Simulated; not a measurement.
# HgCl5, PBE: a self-consistent calculation at fixed positions

Program: an electronic-structure code (development build), plane waves with its own PAW datasets. The system is an isolated atom, molecule or cluster in a periodic box.

## Input

Lengths are in Å, energies in eV and positions fractional. Keys for the starting density, mixing and convergence are left out.

```yaml
crystal:
  lattice:
    - [15.146417, 0.0, 0.0]
    - [0.0, 14.839852, 0.0]
    - [0.0, 0.0, 14.162685]
  atoms:
    - { symbol: Hg, position: [0.499418613, 0.492150104, 0.472057795] }
    - { symbol: Cl, position: [0.445124013, 0.476665398, 0.615434385] }
    - { symbol: Cl, position: [0.535305726, 0.367017248, 0.384565615] }
    - { symbol: Cl, position: [0.519506796, 0.632982752, 0.404116643] }
    - { symbol: Cl, position: [0.640411221, 0.495342615, 0.532497882] }
    - { symbol: Cl, position: [0.359588779, 0.487342638, 0.406910008] }
kpoints:
  mp_grid: { grid: [1, 1, 1], shift: [0.0, 0.0, 0.0] }
magnetization:
  spin_polarized: false
scf:
  occupations: { method: fermi_dirac, width: 0.0144 }
  lower_state_search: "off"
hamiltonian:
  pseudopotentials: { kind: paw }
  xc: pbe
basis:
  ecutwfc: 420
```

## Result

- Free energy: -19208.8791 eV per cell, -3201.4799 eV per atom (its zero depends on the PAW datasets)
- Energy extrapolated to zero smearing: -19208.8583 eV per cell
- Valence electrons: 55
- k-points at the start of the run: 1
- Spin: not polarised

Electrons near each atom are the smooth valence density's integral over a sphere (radii in Å: Hg 1.40, Cl 1.28). The spheres may overlap, only waves up to 11 Å⁻¹ are summed, and the values aren't ionic charges.

| Atom | Electrons |
|---|---|
| Hg 1 | 19.04 |
| Cl 2 | 6.22 |
| Cl 3 | 6.14 |
| Cl 4 | 6.12 |
| Cl 5 | 6.11 |
| Cl 6 | 6.10 |

Long-wave Fourier components of the smooth valence density, as its integral over the cell times exp(-iG·r), in electrons:

| h k l | d, Å | Re | Im |
|---|---|---|---|
| 1 0 0 | 15.146 | -48.0 | -0.04 |
| 0 1 0 | 14.840 | -48.9 | -2.69 |
| 0 0 1 | 14.163 | -47.2 | -9.61 |
| 1 1 0 | 10.600 | 42.2 | 2.96 |
| 1 -1 0 | 10.600 | 42.4 | -1.48 |
| 1 0 1 | 10.345 | 40.2 | 7.90 |
| 1 0 -1 | 10.345 | 42.1 | -9.40 |
| 0 1 1 | 10.246 | 42.1 | 8.61 |
| 0 1 -1 | 10.246 | 42.6 | -4.82 |
| 1 1 1 | 8.486 | -35.1 | -7.56 |
| 1 1 -1 | 8.486 | -38.1 | 4.89 |
| 1 -1 1 | 8.486 | -35.6 | -3.85 |
| 1 -1 -1 | 8.486 | -38.1 | 7.29 |
| 2 0 0 | 7.573 | 32.4 | -0.10 |

This state isn't known to be the ground state.
